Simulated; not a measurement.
# Ga6Hf4, PBE: a self-consistent calculation at fixed positions

Program: an electronic-structure code (development build), plane waves with its own PAW datasets. The cell is strained, with displaced atoms. It was generated, and needn't be a real material.

## Input

Lengths are in Å, energies in eV and positions fractional. Keys for the starting density, mixing and convergence are left out.

```yaml
crystal:
  lattice:
    - [-4.641854, 0.031674, 2.783828]
    - [4.705273, -0.086416, 2.892796]
    - [-0.053887, 6.820624, 2.770135]
  atoms:
    - { symbol: Ga, position: [0.623258, 0.599779, 0.996939] }
    - { symbol: Ga, position: [0.344028, 0.858195, 0.499885] }
    - { symbol: Hf, position: [0.766779, 0.120516, 0.109729] }
    - { symbol: Hf, position: [0.213845, 0.869653, 0.878592] }
    - { symbol: Hf, position: [0.883686, 0.01778, 0.590801] }
    - { symbol: Hf, position: [0.630534, 0.476192, 0.390368] }
    - { symbol: Ga, position: [0.1849, 0.539051, 0.250791] }
    - { symbol: Ga, position: [0.824063, 0.426128, 0.766264] }
    - { symbol: Ga, position: [0.315374, 0.452104, 0.742333] }
    - { symbol: Ga, position: [0.22003, 0.063888, 0.24137] }
kpoints:
  mp_grid: { grid: [4, 4, 3], shift: [0.0, 0.5, 0.5] }
magnetization:
  spin_polarized: false
scf:
  occupations: { method: fermi_dirac }
  lower_state_search: "off"
hamiltonian:
  pseudopotentials: { kind: paw }
  xc: pbe
basis:
  ecutwfc: 420
```

## Result

- Free energy: -85587.4616 eV per cell, -8558.7462 eV per atom (its zero depends on the PAW datasets)
- Energy extrapolated to zero smearing: -85587.3864 eV per cell
- Valence electrons: 182
- k-points at the start of the run: 24
- Spin: not polarised

Electrons near each atom are the smooth valence density's integral over a sphere (radii in Å: Ga 1.40, Hf 1.40). The spheres may overlap, only waves up to 11 Å⁻¹ are summed, and the values aren't ionic charges.

| Atom | Electrons |
|---|---|
| Ga 1 | 12.34 |
| Ga 2 | 12.34 |
| Hf 3 | 23.90 |
| Hf 4 | 23.92 |
| Hf 5 | 23.88 |
| Hf 6 | 23.89 |
| Ga 7 | 12.26 |
| Ga 8 | 12.37 |
| Ga 9 | 12.30 |
| Ga 10 | 12.37 |

Long-wave Fourier components of the smooth valence density, as its integral over the cell times exp(-iG·r), in electrons:

| h k l | d, Å | Re | Im |
|---|---|---|---|
| 0 0 1 | 6.845 | -1.61 | -0.81 |
| 1 -1 0 | 4.672 | -0.84 | -3.72 |
| 0 1 0 | 4.657 | 7.75 | 0.48 |
| 0 1 1 | 4.570 | -9.12 | 7.25 |
| 1 0 0 | 4.537 | 1.49 | 8.00 |
| 1 0 1 | 4.527 | 11.8 | 8.64 |
| 1 -1 1 | 3.904 | -16.9 | -2.42 |
| 1 -1 -1 | 3.815 | -18.8 | -0.95 |
| 0 0 2 | 3.423 | -3.34 | 2.16 |
| 0 1 -1 | 3.390 | 17.1 | -2.89 |
| 1 0 -1 | 3.314 | -6.07 | -15.9 |
| 1 0 2 | 3.303 | 15.8 | 5.96 |
| 0 1 2 | 3.291 | -1.53 | -19.0 |
| 1 1 1 | 2.837 | -1.47 | 5.36 |

This state isn't known to be the ground state.
